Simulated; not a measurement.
# Br8RhHg2Bi2, a composed functional: a self-consistent calculation at fixed positions

Program: an electronic-structure code (development build), plane waves with its own PAW datasets. The cell is a known structure type with other elements put in, at an estimated volume. It was generated, and needn't be a real material.

## Input

Lengths are in Å, energies in eV and positions fractional. Keys for the starting density, mixing and convergence are left out.

```yaml
crystal:
  lattice:
    - [5.85608652, 3.50663555, 0.0]
    - [5.85608652, -3.50663555, 0.0]
    - [3.37917704, 0.0, -9.54249589]
  atoms:
    - { symbol: Br, position: [0.9144, 0.9144, 0.695] }
    - { symbol: Br, position: [0.0856, 0.0856, 0.305] }
    - { symbol: Rh, position: [0.0, 0.0, 0.0] }
    - { symbol: Br, position: [0.3484, 0.3484, 0.4979] }
    - { symbol: Br, position: [0.6516, 0.6516, 0.5021] }
    - { symbol: Br, position: [0.8968, 0.373, 0.8663] }
    - { symbol: Br, position: [0.627, 0.1032, 0.1337] }
    - { symbol: Br, position: [0.1032, 0.627, 0.1337] }
    - { symbol: Br, position: [0.373, 0.8968, 0.8663] }
    - { symbol: Hg, position: [0.1321, 0.1321, 0.6074] }
    - { symbol: Hg, position: [0.8679, 0.8679, 0.3926] }
    - { symbol: Bi, position: [0.3973, 0.3973, 0.8335] }
    - { symbol: Bi, position: [0.6027, 0.6027, 0.1665] }
kpoints:
  mp_grid: { grid: [3, 3, 2], shift: [0.0, 0.0, 0.0] }
magnetization:
  spin_polarized: false
scf:
  occupations: { method: cold, width: 0.0713 }
  lower_state_search: "off"
hamiltonian:
  pseudopotentials: { kind: paw }
  xc: { exchange: { pbe: 0.48, b88: 0.52 }, correlation: pbesol }
basis:
  ecutwfc: 420
```

## Result

- Free energy: -81363.9960 eV per cell, -6258.7689 eV per atom (its zero depends on the PAW datasets)
- Energy extrapolated to zero smearing: -81363.9953 eV per cell
- Valence electrons: 143
- k-points at the start of the run: 8
- Spin: not polarised

Electrons near each atom are the smooth valence density's integral over a sphere (radii in Å: Br 1.40, Rh 1.40, Hg 1.40, Bi 1.40). The spheres may overlap, only waves up to 11 Å⁻¹ are summed, and the values aren't ionic charges.

| Atom | Electrons |
|---|---|
| Br 1 | 6.10 |
| Br 2 | 6.10 |
| Rh 3 | 16.43 |
| Br 4 | 6.10 |
| Br 5 | 6.10 |
| Br 6 | 6.11 |
| Br 7 | 6.11 |
| Br 8 | 6.11 |
| Br 9 | 6.11 |
| Hg 10 | 18.63 |
| Hg 11 | 18.63 |
| Bi 12 | 12.53 |
| Bi 13 | 12.53 |

Long-wave Fourier components of the smooth valence density, as its integral over the cell times exp(-iG·r), in electrons:

| h k l | d, Å | Re | Im |
|---|---|---|---|
| 0 0 1 | 9.543 | 0.42 | 0.00 |
| 0 1 0 | 5.920 | 23.1 | 0.00 |
| 1 0 0 | 5.920 | 23.1 | 0.00 |
| 1 1 1 | 5.668 | 29.0 | 0.00 |
| 1 1 0 | 5.520 | 17.1 | 0.00 |
| 0 1 1 | 5.490 | 14.7 | 0.00 |
| 1 0 1 | 5.490 | 14.7 | 0.00 |
| 0 0 2 | 4.771 | 10.2 | 0.00 |
| 0 1 -1 | 4.670 | -30.8 | 0.00 |
| 1 0 -1 | 4.670 | -30.8 | 0.00 |
| 1 1 2 | 4.411 | -21.4 | 0.00 |
| 1 1 -1 | 4.208 | 10.5 | 0.00 |
| 0 1 2 | 4.090 | 7.51 | 0.00 |
| 1 0 2 | 4.090 | 7.51 | 0.00 |

This state isn't known to be the ground state.
